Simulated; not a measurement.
# Ga2SrTe2, a composed functional: a self-consistent calculation at fixed positions

Program: an electronic-structure code (development build), plane waves with its own PAW datasets. The cell is a known structure type with other elements put in, at an estimated volume. It was generated, and needn't be a real material.

## Input

Lengths are in Å, energies in eV and positions fractional. Keys for the starting density, mixing and convergence are left out.

```yaml
crystal:
  lattice:
    - [0.0, 4.941596, 0.0]
    - [4.941596, 0.0, 0.0]
    - [2.470798, 2.470798, -5.661625]
  atoms:
    - { symbol: Ga, position: [0.375, 0.375, 0.25] }
    - { symbol: Ga, position: [0.625, 0.625, 0.75] }
    - { symbol: Sr, position: [0.0, 0.0, 0.0] }
    - { symbol: Te, position: [0.75, 0.25, 0.5] }
    - { symbol: Te, position: [0.25, 0.75, 0.5] }
kpoints:
  mp_grid: { grid: [4, 4, 3], shift: [0.0, 0.0, 0.5] }
magnetization:
  spin_polarized: false
scf:
  occupations: { method: fermi_dirac }
  lower_state_search: "off"
hamiltonian:
  pseudopotentials: { kind: paw }
  xc: { exchange: { slater: 0.65, rpbe: 0.35 }, correlation: lyp }
basis:
  ecutwfc: 420
```

## Result

- Free energy: -24562.9643 eV per cell, -4912.5929 eV per atom (its zero depends on the PAW datasets)
- Energy extrapolated to zero smearing: -24562.9220 eV per cell
- Valence electrons: 68
- k-points at the start of the run: 17
- Spin: not polarised

Electrons near each atom are the smooth valence density's integral over a sphere (radii in Å: Ga 1.40, Sr 1.40, Te 1.40). The spheres may overlap, only waves up to 11 Å⁻¹ are summed, and the values aren't ionic charges.

| Atom | Electrons |
|---|---|
| Ga 1 | 11.96 |
| Ga 2 | 11.96 |
| Sr 3 | 7.97 |
| Te 4 | 14.12 |
| Te 5 | 14.12 |

Long-wave Fourier components of the smooth valence density, as its integral over the cell times exp(-iG·r), in electrons:

| h k l | d, Å | Re | Im |
|---|---|---|---|
| 0 0 1 | 5.662 | -19.5 | 0.00 |
| 0 1 0 | 4.529 | -8.76 | 0.00 |
| 0 1 1 | 4.529 | -8.75 | 0.00 |
| 1 0 0 | 4.529 | -8.76 | 0.00 |
| 1 0 1 | 4.529 | -8.75 | 0.00 |
| 1 1 1 | 3.494 | 3.80 | 0.00 |
| 1 -1 0 | 3.494 | 3.77 | 0.00 |
| 0 1 2 | 2.999 | 17.3 | 0.00 |
| 0 1 -1 | 2.999 | 17.3 | 0.00 |
| 1 0 2 | 2.999 | 17.3 | 0.00 |
| 1 0 -1 | 2.999 | 17.3 | 0.00 |
| 1 1 0 | 2.974 | 23.2 | 0.00 |
| 1 1 2 | 2.974 | 23.2 | 0.00 |
| 1 -1 1 | 2.974 | 23.2 | 0.00 |

This state isn't known to be the ground state.
